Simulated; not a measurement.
# Rh4Ge3, r2SCAN: a self-consistent calculation at fixed positions

Program: an electronic-structure code (development build), plane waves with its own PAW datasets. The cell is a crystal's, with a point defect. It was generated, and needn't be a real material.

## Input

Lengths are in Å, energies in eV and positions fractional. Keys for the starting density, mixing and convergence are left out.

```yaml
crystal:
  lattice:
    - [6.524376, 0.146567, -0.064741]
    - [0.128924, 5.643737, 0.141696]
    - [-0.032471, 0.080792, 3.285127]
  atoms:
    - { symbol: Rh, position: [0.199831, 0.019948, 0.20931] }
    - { symbol: Rh, position: [0.740584, 0.014551, 0.71157] }
    - { symbol: Rh, position: [0.676657, 0.413836, 0.848627] }
    - { symbol: Rh, position: [0.29105, 0.483812, 0.22099] }
    - { symbol: Ge, position: [0.424781, 0.781438, 0.745773] }
    - { symbol: Ge, position: [0.060746, 0.351681, 0.725365] }
    - { symbol: Ge, position: [0.969033, 0.700254, 0.188293] }
kpoints:
  mp_grid: { grid: [3, 3, 6], shift: [0.0, 0.5, 0.0] }
magnetization:
  spin_polarized: false
scf:
  occupations: { method: cold, width: 0.017 }
  lower_state_search: "off"
hamiltonian:
  pseudopotentials: { kind: paw }
  xc: r2scan
basis:
  ecutwfc: 500
```

## Result

- Free energy: -38569.1000 eV per cell, -5509.8714 eV per atom (its zero depends on the PAW datasets)
- Energy extrapolated to zero smearing: -38569.0998 eV per cell
- Valence electrons: 110
- k-points at the start of the run: 28
- Spin: not polarised

Electrons near each atom are the smooth valence density's integral over a sphere (radii in Å: Rh 1.40, Ge 1.40). The spheres may overlap, only waves up to 11 Å⁻¹ are summed, and the values aren't ionic charges.

| Atom | Electrons |
|---|---|
| Rh 1 | 16.37 |
| Rh 2 | 16.14 |
| Rh 3 | 16.21 |
| Rh 4 | 16.59 |
| Ge 5 | 13.16 |
| Ge 6 | 13.41 |
| Ge 7 | 13.16 |

Long-wave Fourier components of the smooth valence density, as its integral over the cell times exp(-iG·r), in electrons:

| h k l | d, Å | Re | Im |
|---|---|---|---|
| 1 0 0 | 6.518 | 6.04 | -8.41 |
| 0 1 0 | 5.634 | -6.67 | 1.60 |
| 1 1 0 | 4.363 | 4.25 | -0.70 |
| 1 -1 0 | 4.169 | -3.93 | 8.84 |
| 0 0 1 | 3.281 | 11.0 | 8.78 |
| 2 0 0 | 3.259 | -15.0 | -6.61 |
| 1 0 -1 | 2.957 | 28.4 | 13.3 |
| 1 0 1 | 2.906 | -27.5 | -13.3 |
| 0 1 1 | 2.900 | 2.42 | 2.88 |
| 2 1 0 | 2.879 | -30.3 | 13.4 |
| 0 2 0 | 2.817 | 15.8 | 13.7 |
| 0 1 -1 | 2.776 | -16.2 | -0.90 |
| 2 -1 0 | 2.767 | 10.6 | -14.7 |
| 1 1 1 | 2.654 | 20.4 | 0.51 |

This state isn't known to be the ground state.
